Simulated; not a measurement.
# Sn2S2Ni3, r2SCAN +U: a self-consistent calculation at fixed positions

Program: an electronic-structure code (development build), plane waves with its own PAW datasets. The cell is strained, with displaced atoms. It was generated, and needn't be a real material.

## Input

Lengths are in Å, energies in eV and positions fractional. Keys for the starting density, mixing and convergence are left out.

```yaml
crystal:
  lattice:
    - [2.732999, 1.532842, 4.282372]
    - [-2.735232, 1.528438, 4.285338]
    - [-0.00493, -3.197561, 4.332724]
  atoms:
    - { symbol: Sn, position: [0.49764, 0.489767, 0.515394] }
    - { symbol: S, position: [0.218653, 0.217455, 0.221361] }
    - { symbol: S, position: [0.780808, 0.795058, 0.766798] }
    - { symbol: Ni, position: [0.502552, 0.51569, 0.996106] }
    - { symbol: Ni, position: [0.023503, 0.505946, 0.495742] }
    - { symbol: Ni, position: [0.497961, 0.001013, 0.513629] }
    - { symbol: Sn, position: [0.009287, 0.991754, 0.004776] }
kpoints:
  mp_grid: { grid: [4, 4, 4], shift: [0.0, 0.5, 0.5] }
magnetization:
  spin_polarized: true
scf:
  occupations: { method: fermi_dirac, width: 0.0197 }
hamiltonian:
  pseudopotentials: { kind: paw }
  xc: r2scan
  hubbard:
    projectors: all-electron-ortho-atomic
    sites: [{ species: Ni, l: d, u_eff: 5.4 }]
basis:
  ecutwfc: 500
```

## Result

- Free energy: -31420.6382 eV per cell, -4488.6626 eV per atom (its zero depends on the PAW datasets)
- Energy extrapolated to zero smearing: -31420.6373 eV per cell
- Valence electrons: 94
- k-points at the start of the run: 32
- Spin: collinear
- Total spin moment of the cell: about -0.4 μB

Electrons near each atom are the smooth valence density's integral over a sphere (radii in Å: Sn 1.40, S 1.32, Ni 1.38). The spheres may overlap, only waves up to 11 Å⁻¹ are summed, and the values aren't ionic charges. The spin moments are the program's own, from other spheres that don't overlap.

| Atom | Electrons | Spin moment, μB |
|---|---|---|
| Sn 1 | 12.23 | 0.00 |
| S 2 | 5.58 | 0.04 |
| S 3 | 5.77 | 0.03 |
| Ni 4 | 18.13 | -0.60 |
| Ni 5 | 18.14 | -0.61 |
| Ni 6 | 18.24 | 0.55 |
| Sn 7 | 12.23 | 0.03 |

Long-wave Fourier components of the smooth valence density, as the integral over the cell of the density times exp(-iG·r), in electrons:

| h k l | d, Å | Re | Im |
|---|---|---|---|
| 0 0 1 | 4.469 | -14.5 | 2.05 |
| 1 0 0 | 4.430 | -14.3 | -3.04 |
| 0 1 0 | 4.427 | -13.6 | 1.83 |
| 1 1 1 | 4.299 | 42.1 | -5.30 |
| 0 1 1 | 3.839 | -2.28 | 2.26 |
| 1 0 1 | 3.832 | -2.44 | -1.32 |
| 1 1 0 | 3.775 | -2.09 | 1.88 |
| 1 -1 0 | 2.734 | 6.21 | 1.28 |
| 1 0 -1 | 2.732 | 6.32 | 4.58 |
| 0 1 -1 | 2.729 | 6.15 | 1.20 |
| 1 1 2 | 2.690 | 5.07 | 1.82 |
| 1 2 1 | 2.653 | 4.82 | 4.18 |
| 2 1 1 | 2.651 | 3.97 | -2.36 |
| 1 -1 -1 | 2.334 | 35.8 | -0.52 |

This state isn't known to be the ground state.
